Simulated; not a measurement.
# TlAgS2, r2SCAN: a self-consistent calculation at fixed positions

Program: an electronic-structure code (development build), plane waves with its own PAW datasets. The cell is a known structure type with other elements put in, then strained and with its atoms displaced. It was generated, and needn't be a real material.

## Input

Lengths are in Å, energies in eV and positions fractional. Keys for the starting density, mixing and convergence are left out.

```yaml
crystal:
  lattice:
    - [1.874301, 3.438831, 0.011053]
    - [-2.062181, 3.547304, -0.022239]
    - [0.121768, -2.340185, 6.910578]
  atoms:
    - { symbol: Tl, position: [0.507543, 0.4691, 0.513914] }
    - { symbol: Ag, position: [0.993726, 0.993369, 0.966367] }
    - { symbol: S, position: [0.301209, 0.239161, 0.78176] }
    - { symbol: S, position: [0.708331, 0.732471, 0.203472] }
kpoints:
  mp_grid: { grid: [5, 5, 3], shift: [0.5, 0.5, 0.5] }
magnetization:
  spin_polarized: false
scf:
  occupations: { method: fermi_dirac }
  lower_state_search: "off"
hamiltonian:
  pseudopotentials: { kind: paw }
  xc: r2scan
basis:
  ecutwfc: 500
```

## Result

- Free energy: -20874.3191 eV per cell, -5218.5798 eV per atom (its zero depends on the PAW datasets)
- Energy extrapolated to zero smearing: -20874.2790 eV per cell
- Valence electrons: 44
- k-points at the start of the run: 38
- Spin: not polarised

Electrons near each atom are the smooth valence density's integral over a sphere (radii in Å: Tl 1.40, Ag 1.40, S 1.32). The spheres may overlap, only waves up to 11 Å⁻¹ are summed, and the values aren't ionic charges.

| Atom | Electrons |
|---|---|
| Tl 1 | 11.12 |
| Ag 2 | 17.92 |
| S 3 | 5.21 |
| S 4 | 5.06 |

Long-wave Fourier components of the smooth valence density, as its integral over the cell times exp(-iG·r), in electrons:

| h k l | d, Å | Re | Im |
|---|---|---|---|
| 0 0 1 | 6.906 | 8.32 | 4.70 |
| 0 0 2 | 3.453 | 14.6 | 3.76 |
| 0 1 0 | 3.450 | 5.90 | -0.96 |
| 1 1 -1 | 3.442 | 6.42 | -3.56 |
| 0 1 -1 | 3.339 | 14.7 | -0.42 |
| 1 0 0 | 3.312 | 4.09 | 0.94 |
| 1 1 0 | 3.304 | 15.2 | 1.86 |
| 1 0 -1 | 3.174 | 14.6 | -1.52 |
| 1 1 -2 | 2.897 | 22.6 | -2.19 |
| 0 1 1 | 2.883 | 23.0 | 4.40 |
| 1 0 1 | 2.829 | 22.1 | 2.20 |
| 0 1 -2 | 2.699 | 3.20 | -6.53 |
| 1 1 1 | 2.666 | 2.86 | 2.73 |
| 1 0 -2 | 2.588 | 3.91 | -4.83 |

This state isn't known to be the ground state.
